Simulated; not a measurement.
# Sn2Al2Sr3, PBE: a self-consistent calculation at fixed positions

Program: an electronic-structure code (development build), plane waves with its own PAW datasets. The cell is strained, with displaced atoms. It was generated, and needn't be a real material.

## Input

Lengths are in Å, energies in eV and positions fractional. Keys for the starting density, mixing and convergence are left out.

```yaml
crystal:
  lattice:
    - [-0.057585, 0.054217, 4.938943]
    - [4.501877, -0.041437, -0.052006]
    - [2.18788, 9.787941, -2.386936]
  atoms:
    - { symbol: Sn, position: [0.341974, 0.626051, 0.700596] }
    - { symbol: Sn, position: [0.666024, 0.32539, 0.278373] }
    - { symbol: Al, position: [0.431142, 0.07351, 0.883658] }
    - { symbol: Al, position: [0.552771, 0.941445, 0.137848] }
    - { symbol: Sr, position: [0.005294, 0.532626, 0.004575] }
    - { symbol: Sr, position: [0.166326, 0.823935, 0.365291] }
    - { symbol: Sr, position: [0.819335, 0.167408, 0.623729] }
kpoints:
  mp_grid: { grid: [4, 4, 2], shift: [0.0, 0.5, 0.0] }
magnetization:
  spin_polarized: false
scf:
  occupations: { method: methfessel_paxton, width: 0.0878 }
  lower_state_search: "off"
hamiltonian:
  pseudopotentials: { kind: paw }
  xc: pbe
basis:
  ecutwfc: 420
```

## Result

- Free energy: -23759.1327 eV per cell, -3394.1618 eV per atom (its zero depends on the PAW datasets)
- Energy extrapolated to zero smearing: -23759.1335 eV per cell
- Valence electrons: 64
- k-points at the start of the run: 16
- Spin: not polarised

Electrons near each atom are the smooth valence density's integral over a sphere (radii in Å: Sn 1.40, Al 1.40, Sr 1.40). The spheres may overlap, only waves up to 11 Å⁻¹ are summed, and the values aren't ionic charges.

| Atom | Electrons |
|---|---|
| Sn 1 | 12.32 |
| Sn 2 | 12.44 |
| Al 3 | 1.98 |
| Al 4 | 2.17 |
| Sr 5 | 8.00 |
| Sr 6 | 8.05 |
| Sr 7 | 8.03 |

Long-wave Fourier components of the smooth valence density, as its integral over the cell times exp(-iG·r), in electrons:

| h k l | d, Å | Re | Im |
|---|---|---|---|
| 0 0 1 | 9.833 | -6.12 | -1.35 |
| 0 0 2 | 4.916 | -13.5 | -3.09 |
| 1 0 0 | 4.813 | -1.23 | 0.20 |
| 1 0 -1 | 4.764 | -6.85 | 1.08 |
| 0 1 0 | 4.404 | -9.93 | -0.53 |
| 0 1 1 | 4.370 | -13.0 | -1.54 |
| 1 0 1 | 3.985 | 12.7 | -0.51 |
| 1 0 -2 | 3.903 | 11.3 | -2.42 |
| 0 1 -1 | 3.742 | 2.09 | 2.70 |
| 0 1 2 | 3.679 | 1.74 | 5.19 |
| 1 -1 -1 | 3.365 | 21.0 | -5.77 |
| 1 1 0 | 3.289 | 21.3 | 4.15 |
| 0 0 3 | 3.278 | 23.6 | 2.88 |
| 1 -1 0 | 3.211 | -18.0 | 0.13 |

This state isn't known to be the ground state.
